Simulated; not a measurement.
# Ti6C4Al2, a composed functional: a self-consistent calculation at fixed positions

Program: an electronic-structure code (development build), plane waves with its own PAW datasets. The cell is a slab in vacuum. It was generated, and needn't be a real material.

## Input

Lengths are in Å, energies in eV and positions fractional. Keys for the starting density, mixing and convergence are left out.

```yaml
crystal:
  lattice:
    - [19.05351, 0.0, 0.0]
    - [-0.099992, 3.098212, 0.0]
    - [0.0, 0.0, 18.89022189]
  atoms:
    - { symbol: Ti, position: [0.004114, 0.59066, 0.53837367] }
    - { symbol: Ti, position: [0.500536, 0.57099, 0.54421338] }
    - { symbol: C, position: [0.570315, 0.090401, 0.50416783] }
    - { symbol: C, position: [0.064858, 0.565354, 0.45098369] }
    - { symbol: C, position: [0.934676, 0.076572, 0.4974839] }
    - { symbol: C, position: [0.422329, 0.562429, 0.44996825] }
    - { symbol: Ti, position: [0.127979, 0.096448, 0.50238043] }
    - { symbol: Ti, position: [0.631968, 0.595926, 0.45563377] }
    - { symbol: Ti, position: [0.378514, 0.103061, 0.50195743] }
    - { symbol: Ti, position: [0.869591, 0.602848, 0.4542208] }
    - { symbol: Al, position: [0.248689, 0.581927, 0.54925506] }
    - { symbol: Al, position: [0.755286, 0.592483, 0.55003176] }
kpoints:
  mp_grid: { grid: [1, 6, 1], shift: [0.5, 0.0, 0.0] }
magnetization:
  spin_polarized: false
scf:
  occupations: { method: fermi_dirac }
  lower_state_search: "off"
hamiltonian:
  pseudopotentials: { kind: paw }
  xc: { exchange: rpbe, correlation: lyp }
efield:
  axis: 3
  dipole_correction: true
basis:
  ecutwfc: 420
```

## Result

- Free energy: -17110.7357 eV per cell, -1425.8946 eV per atom (its zero depends on the PAW datasets)
- Energy extrapolated to zero smearing: -17110.4523 eV per cell
- Valence electrons: 94
- k-points at the start of the run: 4
- Spin: not polarised

Electrons near each atom are the smooth valence density's integral over a sphere (radii in Å: Ti 1.40, C 1.06, Al 1.40). The spheres may overlap, only waves up to 11 Å⁻¹ are summed, and the values aren't ionic charges.

| Atom | Electrons |
|---|---|
| Ti 1 | 11.07 |
| Ti 2 | 10.86 |
| C 3 | 3.67 |
| C 4 | 3.54 |
| C 5 | 3.68 |
| C 6 | 3.61 |
| Ti 7 | 10.81 |
| Ti 8 | 10.77 |
| Ti 9 | 11.12 |
| Ti 10 | 10.81 |
| Al 11 | 1.82 |
| Al 12 | 1.73 |

Long-wave Fourier components of the smooth valence density, as its integral over the cell times exp(-iG·r), in electrons:

| h k l | d, Å | Re | Im |
|---|---|---|---|
| 1 0 0 | 19.044 | 0.05 | 0.12 |
| 0 0 1 | 18.890 | -90.0 | -0.87 |
| 1 0 1 | 13.411 | 3.73 | -0.29 |
| 1 0 -1 | 13.411 | -3.99 | 0.92 |
| 2 0 0 | 9.522 | 25.6 | -0.28 |
| 0 0 2 | 9.445 | 79.1 | 1.78 |
| 2 0 1 | 8.503 | -24.2 | 3.36 |
| 2 0 -1 | 8.503 | -25.3 | -2.73 |
| 1 0 2 | 8.461 | -6.80 | -0.45 |
| 1 0 -2 | 8.461 | 7.46 | -2.62 |
| 2 0 2 | 6.706 | 21.2 | -6.37 |
| 2 0 -2 | 6.706 | 23.2 | 5.55 |
| 3 0 0 | 6.348 | 0.18 | -2.96 |
| 0 0 3 | 6.297 | -63.8 | -2.57 |

This state isn't known to be the ground state.
